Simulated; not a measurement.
# Bi4Th2, PBE: a self-consistent calculation at fixed positions

Program: an electronic-structure code (development build), plane waves with its own PAW datasets. The cell matches entry 9008341 of the Crystallography Open Database, at 1.047 times its volume per atom.

## Input

Lengths are in Å, energies in eV and positions fractional. Keys for the starting density, mixing and convergence are left out.

```yaml
crystal:
  lattice:
    - [4.56184, 0.0, 0.0]
    - [0.0, 4.56184, 0.0]
    - [0.0, 0.0, 9.442562]
  atoms:
    - { symbol: Bi, position: [0.0, 0.0, 0.0] }
    - { symbol: Bi, position: [0.5, 0.5, 0.0] }
    - { symbol: Bi, position: [0.5, 0.0, 0.63] }
    - { symbol: Bi, position: [0.0, 0.5, 0.37] }
    - { symbol: Th, position: [0.5, 0.0, 0.28] }
    - { symbol: Th, position: [0.0, 0.5, 0.72] }
kpoints:
  mp_grid: { grid: [4, 4, 2], shift: [0.5, 0.5, 0.0] }
magnetization:
  spin_polarized: false
scf:
  occupations: { method: fermi_dirac }
  lower_state_search: "off"
hamiltonian:
  pseudopotentials: { kind: paw }
  xc: pbe
basis:
  ecutwfc: 420
```

## Result

- Free energy: -76056.7504 eV per cell, -12676.1251 eV per atom (its zero depends on the PAW datasets)
- Energy extrapolated to zero smearing: -76056.6850 eV per cell
- Valence electrons: 84
- k-points at the start of the run: 6
- Spin: not polarised

Electrons near each atom are the smooth valence density's integral over a sphere (radii in Å: Bi 1.40, Th 1.40). The spheres may overlap, only waves up to 11 Å⁻¹ are summed, and the values aren't ionic charges.

| Atom | Electrons |
|---|---|
| Bi 1 | 12.89 |
| Bi 2 | 12.89 |
| Bi 3 | 12.99 |
| Bi 4 | 12.99 |
| Th 5 | 8.47 |
| Th 6 | 8.47 |

Long-wave Fourier components of the smooth valence density, as its integral over the cell times exp(-iG·r), in electrons:

| h k l | d, Å | Re | Im |
|---|---|---|---|
| 0 0 1 | 9.443 | 4.78 | 0.00 |
| 0 0 2 | 4.721 | 7.66 | 0.00 |
| 0 1 1 | 4.108 | 0.00 | 3.07 |
| 0 1 -1 | 4.108 | 0.00 | -3.07 |
| 1 0 1 | 4.108 | 0.00 | -3.07 |
| 1 0 -1 | 4.108 | 0.00 | 3.07 |
| 0 1 2 | 3.281 | 0.00 | -14.1 |
| 0 1 -2 | 3.281 | 0.00 | 14.1 |
| 1 0 2 | 3.281 | 0.00 | 14.1 |
| 1 0 -2 | 3.281 | 0.00 | -14.1 |
| 1 1 0 | 3.226 | -8.60 | 0.00 |
| 1 -1 0 | 3.226 | -8.60 | 0.00 |
| 0 0 3 | 3.147 | 33.7 | 0.00 |
| 1 1 1 | 3.053 | 28.6 | 0.00 |

This state isn't known to be the ground state.
